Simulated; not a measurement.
# SbSi2, PBE: a self-consistent calculation at fixed positions

Program: an electronic-structure code (development build), plane waves with its own PAW datasets. The cell is a known structure type with other elements put in, at an estimated volume. It was generated, and needn't be a real material.

## Input

Lengths are in Å, energies in eV and positions fractional. Keys for the starting density, mixing and convergence are left out.

```yaml
crystal:
  lattice:
    - [2.009219, 3.480068, 0.0]
    - [-2.009219, 3.480068, 0.0]
    - [0.0, 0.0, 4.478593]
  atoms:
    - { symbol: Sb, position: [0.0, 0.0, 0.0] }
    - { symbol: Si, position: [0.3333, 0.3334, 0.5] }
    - { symbol: Si, position: [0.6666, 0.6667, 0.5] }
kpoints:
  mp_grid: { grid: [5, 5, 4], shift: [0.0, 0.0, 0.5] }
magnetization:
  spin_polarized: false
scf:
  occupations: { method: cold, width: 0.1695 }
  lower_state_search: "off"
hamiltonian:
  pseudopotentials: { kind: paw }
  xc: pbe
basis:
  ecutwfc: 420
```

## Result

- Free energy: -7754.5191 eV per cell, -2584.8397 eV per atom (its zero depends on the PAW datasets)
- Energy extrapolated to zero smearing: -7754.5227 eV per cell
- Valence electrons: 23
- k-points at the start of the run: 18
- Spin: not polarised

Electrons near each atom are the smooth valence density's integral over a sphere (radii in Å: Sb 1.40, Si 1.40). The spheres may overlap, only waves up to 11 Å⁻¹ are summed, and the values aren't ionic charges.

| Atom | Electrons |
|---|---|
| Sb 1 | 12.92 |
| Si 2 | 3.45 |
| Si 3 | 3.45 |

Long-wave Fourier components of the smooth valence density, as its integral over the cell times exp(-iG·r), in electrons:

| h k l | d, Å | Re | Im |
|---|---|---|---|
| 0 0 1 | 4.479 | 7.00 | 0.00 |
| 0 1 0 | 3.480 | 8.37 | 0.00 |
| 1 0 0 | 3.480 | 8.37 | 0.00 |
| 1 1 0 | 3.480 | 8.37 | 0.00 |
| 0 1 1 | 2.748 | 8.95 | 0.00 |
| 0 1 -1 | 2.748 | 8.95 | 0.00 |
| 1 0 1 | 2.748 | 8.95 | 0.00 |
| 1 0 -1 | 2.748 | 8.95 | 0.00 |
| 1 1 1 | 2.748 | 8.95 | 0.00 |
| 1 1 -1 | 2.748 | 8.95 | 0.00 |
| 0 0 2 | 2.239 | 7.30 | 0.00 |
| 1 -1 0 | 2.009 | 5.80 | 0.00 |
| 1 2 0 | 2.009 | 5.80 | 0.00 |
| 2 1 0 | 2.009 | 5.80 | 0.00 |

This state isn't known to be the ground state.
